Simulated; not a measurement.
# PtGe2Al2, PBEsol: a self-consistent calculation at fixed positions

Program: an electronic-structure code (development build), plane waves with its own PAW datasets. The cell is a known structure type with other elements put in, at an estimated volume. It was generated, and needn't be a real material.

## Input

Lengths are in Å, energies in eV and positions fractional. Keys for the starting density, mixing and convergence are left out.

```yaml
crystal:
  lattice:
    - [2.039027, 3.531698, 0.0]
    - [-2.039027, 3.531698, 0.0]
    - [0.0, 0.0, 6.898244]
  atoms:
    - { symbol: Pt, position: [0.0, 0.0, 0.0] }
    - { symbol: Ge, position: [0.33333, 0.33334, 0.2585] }
    - { symbol: Ge, position: [0.66667, 0.66666, 0.7415] }
    - { symbol: Al, position: [0.33333, 0.33334, 0.6323] }
    - { symbol: Al, position: [0.66667, 0.66666, 0.3677] }
kpoints:
  mp_grid: { grid: [5, 5, 3], shift: [0.0, 0.0, 0.5] }
magnetization:
  spin_polarized: false
scf:
  occupations: { method: fermi_dirac }
  lower_state_search: "off"
hamiltonian:
  pseudopotentials: { kind: paw }
  xc: pbesol
basis:
  ecutwfc: 420
```

## Result

- Free energy: -21938.5058 eV per cell, -4387.7012 eV per atom (its zero depends on the PAW datasets)
- Energy extrapolated to zero smearing: -21938.4824 eV per cell
- Valence electrons: 52
- k-points at the start of the run: 12
- Spin: not polarised

Electrons near each atom are the smooth valence density's integral over a sphere (radii in Å: Pt 1.40, Ge 1.40, Al 1.40). The spheres may overlap, only waves up to 11 Å⁻¹ are summed, and the values aren't ionic charges.

| Atom | Electrons |
|---|---|
| Pt 1 | 16.64 |
| Ge 2 | 13.08 |
| Ge 3 | 13.08 |
| Al 4 | 2.22 |
| Al 5 | 2.22 |

Long-wave Fourier components of the smooth valence density, as its integral over the cell times exp(-iG·r), in electrons:

| h k l | d, Å | Re | Im |
|---|---|---|---|
| 0 0 1 | 6.898 | 12.0 | 0.00 |
| 0 1 0 | 3.532 | 1.01 | 0.00 |
| 1 0 0 | 3.532 | 1.01 | 0.00 |
| 1 1 0 | 3.532 | 1.01 | 0.00 |
| 0 0 2 | 3.449 | -8.58 | 0.00 |
| 0 1 1 | 3.144 | -4.15 | 0.00 |
| 0 1 -1 | 3.144 | 28.7 | 0.00 |
| 1 0 1 | 3.144 | -4.15 | 0.00 |
| 1 0 -1 | 3.144 | 28.7 | 0.00 |
| 1 1 1 | 3.144 | 28.7 | 0.00 |
| 1 1 -1 | 3.144 | -4.15 | 0.00 |
| 0 1 2 | 2.468 | 18.7 | 0.00 |
| 0 1 -2 | 2.468 | 15.6 | 0.00 |
| 1 0 2 | 2.468 | 18.7 | 0.00 |

This state isn't known to be the ground state.
